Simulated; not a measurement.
# Pd3Sn, PBE with spin-orbit coupling: a self-consistent calculation at fixed positions

Program: an electronic-structure code (development build), plane waves with its own PAW datasets. The cell is a known structure type with other elements put in, at an estimated volume. It was generated, and needn't be a real material.

## Input

Lengths are in Å, energies in eV and positions fractional. Keys for the starting density, mixing and convergence are left out.

```yaml
crystal:
  lattice:
    - [4.01212023, 0.0, 0.0]
    - [0.0, 4.01212023, 0.0]
    - [0.0, 0.0, 4.01212023]
  atoms:
    - { symbol: Pd, position: [0.0, 0.5, 0.5], spin: 1, spin_axis: [0.0, 0.0, 1.0] }
    - { symbol: Pd, position: [0.5, 0.0, 0.5], spin: 1, spin_axis: [0.0, 0.0, 1.0] }
    - { symbol: Pd, position: [0.5, 0.5, 0.0], spin: 1, spin_axis: [0.0, 0.0, 1.0] }
    - { symbol: Sn, position: [0.0, 0.0, 0.0] }
kpoints:
  mp_grid: { grid: [5, 5, 5], shift: [0.0, 0.0, 0.0] }
magnetization:
  noncollinear: true
  spin_orbit: true
scf:
  occupations: { method: fermi_dirac }
hamiltonian:
  pseudopotentials: { kind: paw_fr }
  xc: pbe
basis:
  ecutwfc: 420
```

## Result

- Free energy: -26953.0961 eV per cell, -6738.2740 eV per atom (its zero depends on the PAW datasets)
- Energy extrapolated to zero smearing: -26953.0718 eV per cell
- Valence electrons: 68
- k-points at the start of the run: 18
- Spin: spinor wavefunctions, with every site's spin moment under 0.01 μB

Electrons near each atom are the smooth valence density's integral over a sphere (radii in Å: Pd 1.40, Sn 1.40). The spheres may overlap, only waves up to 11 Å⁻¹ are summed, and the values aren't ionic charges.

| Atom | Electrons |
|---|---|
| Pd 1 | 17.37 |
| Pd 2 | 17.37 |
| Pd 3 | 17.37 |
| Sn 4 | 12.34 |

Long-wave Fourier components of the smooth valence density, as its integral over the cell times exp(-iG·r), in electrons:

| h k l | d, Å | Re | Im |
|---|---|---|---|
| 0 0 1 | 4.012 | -4.01 | 0.00 |
| 0 1 0 | 4.012 | -4.01 | 0.00 |
| 1 0 0 | 4.012 | -4.01 | 0.00 |
| 0 1 1 | 2.837 | -3.40 | 0.00 |
| 0 1 -1 | 2.837 | -3.40 | 0.00 |
| 1 0 1 | 2.837 | -3.40 | 0.00 |
| 1 0 -1 | 2.837 | -3.40 | 0.00 |
| 1 1 0 | 2.837 | -3.40 | 0.00 |
| 1 -1 0 | 2.837 | -3.40 | 0.00 |
| 1 1 1 | 2.316 | 33.3 | 0.00 |
| 1 1 -1 | 2.316 | 33.3 | 0.00 |
| 1 -1 1 | 2.316 | 33.3 | 0.00 |
| 1 -1 -1 | 2.316 | 33.3 | 0.00 |
| 0 0 2 | 2.006 | 27.5 | 0.00 |

This state isn't known to be the ground state.
